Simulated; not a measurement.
# Ba3As4Li4, r2SCAN: a self-consistent calculation at fixed positions

Program: an electronic-structure code (development build), plane waves with its own PAW datasets. The cell is strained, with displaced atoms. It was generated, and needn't be a real material.

## Input

Lengths are in Å, energies in eV and positions fractional. Keys for the starting density, mixing and convergence are left out.

```yaml
crystal:
  lattice:
    - [0.052535, 7.438011, 0.081866]
    - [4.7554, 0.034445, 0.015966]
    - [2.377417, 3.646967, -7.550404]
  atoms:
    - { symbol: Ba, position: [0.000126, 0.002934, 0.981629] }
    - { symbol: Ba, position: [0.650488, 0.12427, 0.764507] }
    - { symbol: Ba, position: [0.338145, 0.85087, 0.267434] }
    - { symbol: As, position: [0.68571, 0.54254, 0.999606] }
    - { symbol: As, position: [0.392534, 0.517901, 0.974712] }
    - { symbol: As, position: [0.21865, 0.185018, 0.567378] }
    - { symbol: As, position: [0.786153, 0.799013, 0.428414] }
    - { symbol: Li, position: [0.608073, 0.300086, 0.39082] }
    - { symbol: Li, position: [0.036793, 0.311665, 0.340356] }
    - { symbol: Li, position: [0.357003, 0.745183, 0.633611] }
    - { symbol: Li, position: [0.950565, 0.661254, 0.650965] }
kpoints:
  mp_grid: { grid: [3, 4, 3], shift: [0.5, 0.0, 0.0] }
magnetization:
  spin_polarized: false
scf:
  occupations: { method: fermi_dirac }
  lower_state_search: "off"
hamiltonian:
  pseudopotentials: { kind: paw }
  xc: r2scan
basis:
  ecutwfc: 500
```

## Result

- Free energy: -38183.0261 eV per cell, -3471.1842 eV per atom (its zero depends on the PAW datasets)
- Energy extrapolated to zero smearing: -38183.0232 eV per cell
- Valence electrons: 102
- k-points at the start of the run: 19
- Spin: not polarised

Electrons near each atom are the smooth valence density's integral over a sphere (radii in Å: Ba 1.40, As 1.40, Li 1.40). The spheres may overlap, only waves up to 11 Å⁻¹ are summed, and the values aren't ionic charges.

| Atom | Electrons |
|---|---|
| Ba 1 | 7.38 |
| Ba 2 | 7.46 |
| Ba 3 | 7.41 |
| As 4 | 14.31 |
| As 5 | 14.29 |
| As 6 | 14.17 |
| As 7 | 14.06 |
| Li 8 | 2.62 |
| Li 9 | 2.57 |
| Li 10 | 2.72 |
| Li 11 | 2.68 |

Long-wave Fourier components of the smooth valence density, as its integral over the cell times exp(-iG·r), in electrons:

| h k l | d, Å | Re | Im |
|---|---|---|---|
| 0 0 1 | 7.598 | 3.35 | 3.09 |
| 1 0 0 | 6.740 | -9.93 | 3.53 |
| 1 0 1 | 6.620 | -12.4 | 4.00 |
| 0 1 0 | 4.546 | -4.73 | 5.60 |
| 0 1 1 | 4.529 | -12.4 | 3.52 |
| 1 0 -1 | 4.231 | -16.9 | 6.26 |
| 1 0 2 | 4.143 | -18.7 | 1.04 |
| 1 1 1 | 4.032 | 27.8 | -2.48 |
| 1 -1 0 | 3.980 | 31.1 | -2.50 |
| 0 0 2 | 3.799 | 31.3 | 6.99 |
| 2 0 1 | 3.718 | 22.7 | 2.39 |
| 1 1 0 | 3.588 | -0.51 | -6.08 |
| 1 -1 -1 | 3.535 | 0.96 | 0.63 |
| 1 1 2 | 3.535 | -9.04 | -1.61 |

This state isn't known to be the ground state.
